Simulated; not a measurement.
# Nd2S4, a composed functional: a self-consistent calculation at fixed positions

Program: an electronic-structure code (development build), plane waves with its own PAW datasets. The cell is a crystal's, with a point defect. It was generated, and needn't be a real material.

## Input

Lengths are in Å, energies in eV and positions fractional. Keys for the starting density, mixing and convergence are left out.

```yaml
crystal:
  lattice:
    - [0.001047, 4.018266, 3.898992]
    - [4.246178, -0.07562, 3.97566]
    - [4.114606, 3.96336, 0.055953]
  atoms:
    - { symbol: Nd, position: [0.632303, 0.652182, 0.611307] }
    - { symbol: S, position: [0.115231, 0.616488, 0.613782] }
    - { symbol: S, position: [0.619187, 0.625656, 0.113788] }
    - { symbol: S, position: [0.626801, 0.096857, 0.650203] }
    - { symbol: Nd, position: [0.974266, 0.022876, 0.998845] }
    - { symbol: S, position: [0.292225, 0.228987, 0.234999] }
kpoints:
  mp_grid: { grid: [4, 4, 4], shift: [0.0, 0.0, 0.5] }
magnetization:
  spin_polarized: false
scf:
  occupations: { method: gaussian, width: 0.161 }
  lower_state_search: "off"
hamiltonian:
  pseudopotentials: { kind: paw }
  xc: { exchange: { slater: 0.71, pbe: 0.29 }, correlation: lyp }
total_charge: -2
basis:
  ecutwfc: 420
```

## Result

- Free energy: -17739.1374 eV per cell, -2956.5229 eV per atom (its zero depends on the PAW datasets)
- Energy extrapolated to zero smearing: -17738.8819 eV per cell
- Valence electrons: 54
- k-points at the start of the run: 32
- Spin: not polarised

Electrons near each atom are the smooth valence density's integral over a sphere (radii in Å: Nd 1.40, S 1.32). The spheres may overlap, only waves up to 11 Å⁻¹ are summed, and the values aren't ionic charges.

| Atom | Electrons |
|---|---|
| Nd 1 | 11.89 |
| S 2 | 5.39 |
| S 3 | 5.34 |
| S 4 | 5.37 |
| Nd 5 | 11.68 |
| S 6 | 5.26 |

Long-wave Fourier components of the smooth valence density, as its integral over the cell times exp(-iG·r), in electrons:

| h k l | d, Å | Re | Im |
|---|---|---|---|
| 0 1 0 | 4.766 | 1.92 | 5.88 |
| 1 1 1 | 4.652 | 9.66 | 0.59 |
| 1 0 0 | 4.646 | -1.04 | 7.84 |
| 0 0 1 | 4.568 | 0.08 | 5.48 |
| 0 1 1 | 4.176 | 4.45 | -7.33 |
| 1 0 1 | 4.027 | 3.64 | -2.88 |
| 1 1 0 | 3.908 | 1.98 | -4.07 |
| 1 -1 0 | 2.946 | 12.4 | 2.31 |
| 1 2 1 | 2.901 | 5.19 | 1.87 |
| 1 1 2 | 2.854 | 4.83 | 0.56 |
| 0 1 -1 | 2.811 | 11.8 | -3.01 |
| 1 0 -1 | 2.808 | 11.7 | -0.25 |
| 2 1 1 | 2.798 | 4.56 | 1.34 |
| 0 2 1 | 2.542 | 9.76 | 4.64 |

This state isn't known to be the ground state.
